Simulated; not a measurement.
# Mo8Se16Ga2, PBE: a self-consistent calculation at fixed positions

Program: an electronic-structure code (development build), plane waves with its own PAW datasets. The cell is disordered. It was generated, and needn't be a real material.

## Input

Lengths are in Å, energies in eV and positions fractional. Keys for the starting density, mixing and convergence are left out.

```yaml
crystal:
  lattice:
    - [7.463894, -1.005014, 0.170892]
    - [0.898696, 9.885686, 0.289858]
    - [1.47463, -0.969892, 7.314337]
  atoms:
    - { symbol: Mo, position: [0.062691, 0.22355, 0.340195], spin: 2.0 }
    - { symbol: Mo, position: [0.02205, 0.330408, 0.970756], spin: 2.0 }
    - { symbol: Mo, position: [0.039858, 0.906895, 0.292451], spin: 2.0 }
    - { symbol: Mo, position: [0.454821, 0.605509, 0.356056], spin: 2.0 }
    - { symbol: Mo, position: [0.269727, 0.555503, 0.758287], spin: 2.0 }
    - { symbol: Mo, position: [0.705813, 0.902014, 0.618571], spin: 2.0 }
    - { symbol: Mo, position: [0.925241, 0.873928, 0.910092], spin: 2.0 }
    - { symbol: Mo, position: [0.229374, 0.073629, 0.9703], spin: 2.0 }
    - { symbol: Se, position: [0.38064, 0.818403, 0.870089], spin: 0.0 }
    - { symbol: Se, position: [0.504296, 0.057774, 0.434223], spin: 0.0 }
    - { symbol: Se, position: [0.640031, 0.060923, 0.056022], spin: 0.0 }
    - { symbol: Se, position: [0.213764, 0.661599, 0.12955], spin: 0.0 }
    - { symbol: Se, position: [0.819603, 0.167088, 0.751922], spin: 0.0 }
    - { symbol: Se, position: [0.656957, 0.456742, 0.549507], spin: 0.0 }
    - { symbol: Se, position: [0.489756, 0.227529, 0.725545], spin: 0.0 }
    - { symbol: Se, position: [0.656232, 0.656573, 0.800912], spin: 0.0 }
    - { symbol: Se, position: [0.356112, 0.340649, 0.483396], spin: 0.0 }
    - { symbol: Se, position: [0.430912, 0.275438, 0.131097], spin: 0.0 }
    - { symbol: Se, position: [0.434892, 0.858842, 0.205209], spin: 0.0 }
    - { symbol: Se, position: [0.707627, 0.260833, 0.286166], spin: 0.0 }
    - { symbol: Se, position: [0.900995, 0.596909, 0.978905], spin: 0.0 }
    - { symbol: Se, position: [0.970927, 0.425477, 0.637043], spin: 0.0 }
    - { symbol: Se, position: [0.966573, 0.495989, 0.307842], spin: 0.0 }
    - { symbol: Se, position: [0.670098, 0.408518, 0.895043], spin: 0.0 }
    - { symbol: Ga, position: [0.155954, 0.071264, 0.612315], spin: 0.0 }
    - { symbol: Ga, position: [0.188093, 0.802954, 0.572907], spin: 0.0 }
kpoints:
  mp_grid: { grid: [3, 2, 3], shift: [0.5, 0.5, 0.0] }
magnetization:
  spin_polarized: true
scf:
  occupations: { method: fermi_dirac }
hamiltonian:
  pseudopotentials: { kind: paw }
  xc: pbe
basis:
  ecutwfc: 420
```

## Result

- Free energy: -134695.7276 eV per cell, -5180.6049 eV per atom (its zero depends on the PAW datasets)
- Energy extrapolated to zero smearing: -134695.3491 eV per cell
- Valence electrons: 394
- k-points at the start of the run: 9
- Spin: collinear

Electrons near each atom are the smooth valence density's integral over a sphere (radii in Å: Mo 1.40, Se 1.40, Ga 1.40). The spheres may overlap, only waves up to 11 Å⁻¹ are summed, and the values aren't ionic charges. The spin moments are the program's own, from other spheres that don't overlap.

| Atom | Electrons | Spin moment, μB |
|---|---|---|
| Mo 1 | 12.26 | -0.18 |
| Mo 2 | 12.25 | 1.15 |
| Mo 3 | 12.20 | 1.15 |
| Mo 4 | 12.19 | 2.17 |
| Mo 5 | 12.28 | -1.05 |
| Mo 6 | 12.17 | -1.82 |
| Mo 7 | 12.22 | 1.39 |
| Mo 8 | 12.25 | -0.76 |
| Se 9 | 15.05 | 0.04 |
| Se 10 | 15.05 | 0.03 |
| Se 11 | 15.02 | -0.02 |
| Se 12 | 15.04 | -0.02 |
| Se 13 | 15.01 | 0.01 |
| Se 14 | 15.16 | -0.03 |
| Se 15 | 15.04 | 0.03 |
| Se 16 | 15.06 | 0.04 |
| Se 17 | 15.12 | 0.01 |
| Se 18 | 15.07 | 0.00 |
| Se 19 | 15.03 | -0.04 |
| Se 20 | 15.05 | -0.01 |
| Se 21 | 15.00 | -0.01 |
| Se 22 | 15.07 | -0.01 |
| Se 23 | 14.98 | -0.01 |
| Se 24 | 15.15 | -0.03 |
| Ga 25 | 11.95 | 0.01 |
| Ga 26 | 11.83 | -0.01 |

Long-wave Fourier components of the smooth valence density, as the integral over the cell of the density times exp(-iG·r), in electrons:

| h k l | d, Å | Re | Im |
|---|---|---|---|
| 0 1 0 | 9.894 | -12.0 | -29.5 |
| 1 0 0 | 7.323 | -19.5 | 0.90 |
| 0 0 1 | 7.296 | 5.54 | 17.2 |
| 0 1 -1 | 6.093 | 10.2 | 30.0 |
| 1 -1 0 | 5.955 | -43.4 | -24.1 |
| 1 0 1 | 5.894 | -16.6 | 10.6 |
| 1 1 0 | 5.820 | 9.77 | -8.66 |
| 0 1 1 | 5.674 | 0.83 | 14.2 |
| 1 -1 1 | 5.250 | -16.4 | 21.2 |
| 0 2 0 | 4.947 | -3.79 | 10.5 |
| 1 1 1 | 4.895 | 5.64 | 5.38 |
| 1 0 -1 | 4.659 | 32.3 | 6.99 |
| 1 1 -1 | 4.268 | -20.0 | -2.87 |
| 0 2 -1 | 4.244 | -20.8 | -25.3 |

This state isn't known to be the ground state.
